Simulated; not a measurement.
# Ge2Fe4O8, PBE: a self-consistent calculation at fixed positions

Program: an electronic-structure code (development build), plane waves with its own PAW datasets. The cell is disordered. It was generated, and needn't be a real material.

## Input

Lengths are in Å, energies in eV and positions fractional. Keys for the starting density, mixing and convergence are left out.

```yaml
crystal:
  lattice:
    - [4.569298, 0.632421, 0.077945]
    - [-0.631307, 5.71377, 0.815216]
    - [-0.269902, -0.913465, 6.185703]
  atoms:
    - { symbol: Ge, position: [0.583299, 0.132557, 0.468132] }
    - { symbol: Ge, position: [0.589572, 0.544781, 0.309041] }
    - { symbol: Fe, position: [0.236464, 0.016635, 0.854997] }
    - { symbol: Fe, position: [0.05603, 0.264763, 0.243841] }
    - { symbol: Fe, position: [0.757204, 0.892997, 0.072338] }
    - { symbol: Fe, position: [0.376923, 0.546718, 0.86907] }
    - { symbol: O, position: [0.605651, 0.804607, 0.654802] }
    - { symbol: O, position: [0.876687, 0.824532, 0.444372] }
    - { symbol: O, position: [0.156263, 0.591852, 0.44562] }
    - { symbol: O, position: [0.50722, 0.242136, 0.095202] }
    - { symbol: O, position: [0.681506, 0.185913, 0.819473] }
    - { symbol: O, position: [0.860534, 0.491388, 0.611771] }
    - { symbol: O, position: [0.276426, 0.86321, 0.239352] }
    - { symbol: O, position: [0.194027, 0.306604, 0.602248] }
kpoints:
  mp_grid: { grid: [4, 3, 3], shift: [0.5, 0.0, 0.5] }
magnetization:
  spin_polarized: false
scf:
  occupations: { method: fermi_dirac }
  lower_state_search: "off"
hamiltonian:
  pseudopotentials: { kind: paw }
  xc: pbe
basis:
  ecutwfc: 420
```

## Result

- Free energy: -31018.6133 eV per cell, -2215.6152 eV per atom (its zero depends on the PAW datasets)
- Energy extrapolated to zero smearing: -31018.1613 eV per cell
- Valence electrons: 140
- k-points at the start of the run: 18
- Spin: not polarised

Electrons near each atom are the smooth valence density's integral over a sphere (radii in Å: Ge 1.40, Fe 1.40, O 0.95). The spheres may overlap, only waves up to 11 Å⁻¹ are summed, and the values aren't ionic charges.

| Atom | Electrons |
|---|---|
| Ge 1 | 12.73 |
| Ge 2 | 12.81 |
| Fe 3 | 15.05 |
| Fe 4 | 15.16 |
| Fe 5 | 15.12 |
| Fe 6 | 14.94 |
| O 7 | 5.39 |
| O 8 | 5.41 |
| O 9 | 5.37 |
| O 10 | 5.45 |
| O 11 | 5.40 |
| O 12 | 5.35 |
| O 13 | 5.37 |
| O 14 | 5.44 |

Long-wave Fourier components of the smooth valence density, as its integral over the cell times exp(-iG·r), in electrons:

| h k l | d, Å | Re | Im |
|---|---|---|---|
| 0 0 1 | 6.252 | 0.75 | -8.78 |
| 0 1 0 | 5.803 | 5.31 | -7.09 |
| 1 0 0 | 4.607 | -15.6 | -0.64 |
| 0 1 1 | 4.256 | 9.46 | 6.55 |
| 0 1 -1 | 4.251 | 15.9 | 1.82 |
| 1 0 -1 | 3.793 | -17.4 | -0.15 |
| 1 1 0 | 3.661 | -3.92 | 2.03 |
| 1 0 1 | 3.630 | 8.17 | -16.3 |
| 1 -1 0 | 3.557 | 12.3 | 11.0 |
| 1 1 -1 | 3.210 | 13.5 | -4.02 |
| 1 -1 -1 | 3.141 | 8.30 | 12.0 |
| 0 0 2 | 3.126 | -5.08 | 14.7 |
| 1 1 1 | 3.111 | 7.83 | 1.11 |
| 1 -1 1 | 3.045 | 19.5 | -0.48 |

This state isn't known to be the ground state.
